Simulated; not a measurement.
# Au2Sb4Gd2, a composed functional: a self-consistent calculation at fixed positions

Program: an electronic-structure code (development build), plane waves with its own PAW datasets. The cell is a known structure type with other elements put in, at an estimated volume. It was generated, and needn't be a real material.

## Input

Lengths are in Å, energies in eV and positions fractional. Keys for the starting density, mixing and convergence are left out.

```yaml
crystal:
  lattice:
    - [4.361713, 0.0, 0.0]
    - [0.0, 4.361713, 0.0]
    - [0.0, 0.0, 10.257303]
  atoms:
    - { symbol: Au, position: [0.75, 0.25, 0.0] }
    - { symbol: Au, position: [0.25, 0.75, 0.0] }
    - { symbol: Sb, position: [0.25, 0.25, 0.1694] }
    - { symbol: Sb, position: [0.75, 0.75, 0.8306] }
    - { symbol: Gd, position: [0.25, 0.25, 0.75315] }
    - { symbol: Gd, position: [0.75, 0.75, 0.24685] }
    - { symbol: Sb, position: [0.75, 0.25, 0.5] }
    - { symbol: Sb, position: [0.25, 0.75, 0.5] }
kpoints:
  mp_grid: { grid: [4, 4, 2], shift: [0.5, 0.5, 0.5] }
magnetization:
  spin_polarized: false
scf:
  occupations: { method: cold, width: 0.2529 }
  lower_state_search: "off"
hamiltonian:
  pseudopotentials: { kind: paw }
  xc:
    exchange: { pbe: { weight: 1.0, kappa: 1.014, mu: 0.1498 } }
    correlation: pbesol
basis:
  ecutwfc: 420
```

## Result

- Free energy: -70361.7559 eV per cell, -8795.2195 eV per atom (its zero depends on the PAW datasets)
- Energy extrapolated to zero smearing: -70361.4863 eV per cell
- Valence electrons: 134
- k-points at the start of the run: 3
- Spin: not polarised

Electrons near each atom are the smooth valence density's integral over a sphere (radii in Å: Au 1.40, Sb 1.40, Gd 1.40). The spheres may overlap, only waves up to 11 Å⁻¹ are summed, and the values aren't ionic charges.

| Atom | Electrons |
|---|---|
| Au 1 | 17.95 |
| Au 2 | 17.95 |
| Sb 3 | 13.24 |
| Sb 4 | 13.24 |
| Gd 5 | 15.85 |
| Gd 6 | 15.85 |
| Sb 7 | 13.08 |
| Sb 8 | 13.08 |

Long-wave Fourier components of the smooth valence density, as its integral over the cell times exp(-iG·r), in electrons:

| h k l | d, Å | Re | Im |
|---|---|---|---|
| 0 0 1 | 10.257 | 22.3 | 0.00 |
| 0 0 2 | 5.129 | 14.2 | 0.00 |
| 0 1 1 | 4.014 | 6.76 | 0.00 |
| 0 1 -1 | 4.014 | -6.76 | 0.00 |
| 1 0 1 | 4.014 | 6.76 | 0.00 |
| 1 0 -1 | 4.014 | -6.76 | 0.00 |
| 0 0 3 | 3.419 | -14.6 | 0.00 |
| 0 1 2 | 3.323 | -15.4 | 0.00 |
| 0 1 -2 | 3.323 | 15.4 | 0.00 |
| 1 0 2 | 3.323 | -15.4 | 0.00 |
| 1 0 -2 | 3.323 | 15.4 | 0.00 |
| 1 1 0 | 3.084 | 2.57 | 0.00 |
| 1 -1 0 | 3.084 | -2.57 | 0.00 |
| 1 1 1 | 2.954 | -3.30 | 0.00 |

This state isn't known to be the ground state.
